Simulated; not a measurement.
# YBaFe2O5, r2SCAN: a self-consistent calculation at fixed positions

Program: an electronic-structure code (development build), plane waves with its own PAW datasets. The cell is strained, with displaced atoms. It was generated, and needn't be a real material. It carries a charge of +2 e.

## Input

Lengths are in Å, energies in eV and positions fractional. Keys for the starting density, mixing and convergence are left out.

```yaml
crystal:
  lattice:
    - [3.86118, 0.010574, -0.046765]
    - [0.010534, 3.874752, -0.04173]
    - [-0.090016, -0.080625, 7.628021]
  atoms:
    - { symbol: "Y", position: [0.972591, 0.048658, 0.508031] }
    - { symbol: Ba, position: [0.018842, 0.98013, 0.997003] }
    - { symbol: Fe, position: [0.495447, 0.484516, 0.260199] }
    - { symbol: Fe, position: [0.511381, 0.456336, 0.713961] }
    - { symbol: O, position: [0.518381, 0.499913, 9.9e-05] }
    - { symbol: O, position: [0.50249, 0.027922, 0.302249] }
    - { symbol: O, position: [0.524079, 0.065627, 0.68574] }
    - { symbol: O, position: [0.975065, 0.483916, 0.325653] }
    - { symbol: O, position: [0.00059, 0.496022, 0.688723] }
kpoints:
  mp_grid: { grid: [5, 5, 3], shift: [0.5, 0.5, 0.0] }
magnetization:
  spin_polarized: false
scf:
  occupations: { method: gaussian, width: 0.1655 }
  lower_state_search: "off"
hamiltonian:
  pseudopotentials: { kind: paw }
  xc: r2scan
total_charge: 2
basis:
  ecutwfc: 500
```

## Result

- Free energy: -21665.8380 eV per cell, -2407.3153 eV per atom (its zero depends on the PAW datasets)
- Energy extrapolated to zero smearing: -21665.7293 eV per cell
- Valence electrons: 81
- k-points at the start of the run: 38
- Spin: not polarised

Electrons near each atom are the smooth valence density's integral over a sphere (radii in Å: Y 1.40, Ba 1.40, Fe 1.40, O 0.95). The spheres may overlap, only waves up to 11 Å⁻¹ are summed, and the values aren't ionic charges.

| Atom | Electrons |
|---|---|
| Y 1 | 8.89 |
| Ba 2 | 7.28 |
| Fe 3 | 16.03 |
| Fe 4 | 17.04 |
| O 5 | 5.52 |
| O 6 | 5.63 |
| O 7 | 5.90 |
| O 8 | 5.63 |
| O 9 | 5.67 |

Long-wave Fourier components of the smooth valence density, as the integral over the cell of the density times exp(-iG·r), in electrons:

| h k l | d, Å | Re | Im |
|---|---|---|---|
| 0 0 1 | 7.625 | -8.63 | 0.28 |
| 0 1 0 | 3.874 | -19.0 | -9.67 |
| 1 0 0 | 3.860 | -18.5 | 3.32 |
| 0 0 2 | 3.812 | -21.2 | -4.33 |
| 0 1 -1 | 3.484 | -4.96 | 4.20 |
| 1 0 -1 | 3.478 | -2.51 | -2.99 |
| 0 1 1 | 3.425 | 0.61 | 4.76 |
| 1 0 1 | 3.412 | -4.75 | -0.67 |
| 0 1 -2 | 2.747 | 24.2 | 2.57 |
| 1 0 -2 | 2.745 | 23.9 | -4.16 |
| 1 1 0 | 2.741 | 16.7 | 4.35 |
| 1 -1 0 | 2.728 | 15.1 | -5.29 |
| 0 1 2 | 2.689 | 20.2 | 6.73 |
| 1 0 2 | 2.681 | 24.0 | 3.53 |

This state isn't known to be the ground state. Spin polarisation was switched off, and a magnetic state may lie much lower.
